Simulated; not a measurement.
# O4Mn2Ti2, PBE +U: a self-consistent calculation at fixed positions

Program: an electronic-structure code (development build), plane waves with its own PAW datasets. The cell is a known structure type with other elements put in, at an estimated volume. It was generated, and needn't be a real material.

## Input

Lengths are in Å, energies in eV and positions fractional. Keys for the starting density, mixing and convergence are left out.

```yaml
crystal:
  lattice:
    - [2.84451252, 0.0, 0.0]
    - [-1.42225626, 2.4634237, 0.0]
    - [0.0, 0.0, 11.60969817]
  atoms:
    - { symbol: O, position: [0.3333, 0.6667, 0.0804] }
    - { symbol: O, position: [0.6666, 0.3333, 0.5804] }
    - { symbol: O, position: [0.3333, 0.6667, 0.4196] }
    - { symbol: O, position: [0.6667, 0.3334, 0.9196] }
    - { symbol: Mn, position: [0.3333, 0.6667, 0.25], spin: 4.5 }
    - { symbol: Mn, position: [0.6666, 0.3333, 0.75], spin: 4.5 }
    - { symbol: Ti, position: [0.0, 0.0, 0.0], spin: 1.0 }
    - { symbol: Ti, position: [0.0, 0.0, 0.5], spin: 1.0 }
kpoints:
  mp_grid: { grid: [7, 7, 2], shift: [0.0, 0.0, 0.0] }
magnetization:
  spin_polarized: true
  magnetic_field: -3.43
scf:
  occupations: { method: cold, width: 0.0171 }
hamiltonian:
  pseudopotentials: { kind: paw }
  xc: pbe
  hubbard:
    projectors: all-electron-ortho-atomic
    sites:
      - { species: Mn, l: d, u_eff: 4.48 }
      - { species: Ti, l: d, u_eff: 3.38 }
basis:
  ecutwfc: 420
```

## Result

- Free energy: -15060.9064 eV per cell, -1882.6133 eV per atom (its zero depends on the PAW datasets)
- Energy extrapolated to zero smearing: -15060.9064 eV per cell
- Valence electrons: 78
- k-points at the start of the run: 50
- Spin: collinear
- Total spin moment of the cell: about -10.3 μB

Electrons near each atom are the smooth valence density's integral over a sphere (radii in Å: O 0.95, Mn 1.40, Ti 1.40). The spheres may overlap, only waves up to 11 Å⁻¹ are summed, and the values aren't ionic charges. The spin moments are the program's own, from other spheres that don't overlap.

| Atom | Electrons | Spin moment, μB |
|---|---|---|
| O 1 | 5.97 | 0.01 |
| O 2 | 5.97 | 0.01 |
| O 3 | 5.97 | 0.01 |
| O 4 | 5.97 | 0.01 |
| Mn 5 | 14.50 | -3.62 |
| Mn 6 | 14.50 | -3.62 |
| Ti 7 | 12.97 | -0.58 |
| Ti 8 | 12.97 | -0.58 |

Long-wave Fourier components of the smooth valence density, as its integral over the cell times exp(-iG·r), in electrons:

| h k l | d, Å | Re | Im |
|---|---|---|---|
| 0 0 2 | 5.805 | 5.51 | 0.00 |
| 0 0 4 | 2.902 | 26.9 | 0.00 |
| 0 1 0 | 2.463 | -4.36 | 0.00 |
| 1 0 0 | 2.463 | -4.37 | 0.00 |
| 1 -1 0 | 2.463 | -4.37 | -0.01 |
| 0 1 1 | 2.410 | 21.8 | 0.00 |
| 0 1 -1 | 2.410 | -21.8 | 0.00 |
| 1 0 1 | 2.410 | -21.8 | 0.00 |
| 1 0 -1 | 2.410 | 21.8 | 0.01 |
| 1 -1 1 | 2.410 | 21.8 | 0.01 |
| 1 -1 -1 | 2.410 | -21.8 | -0.01 |
| 0 1 2 | 2.268 | 15.9 | 0.00 |
| 0 1 -2 | 2.268 | 15.9 | 0.00 |
| 1 0 2 | 2.268 | 15.9 | 0.00 |

This state isn't known to be the ground state.
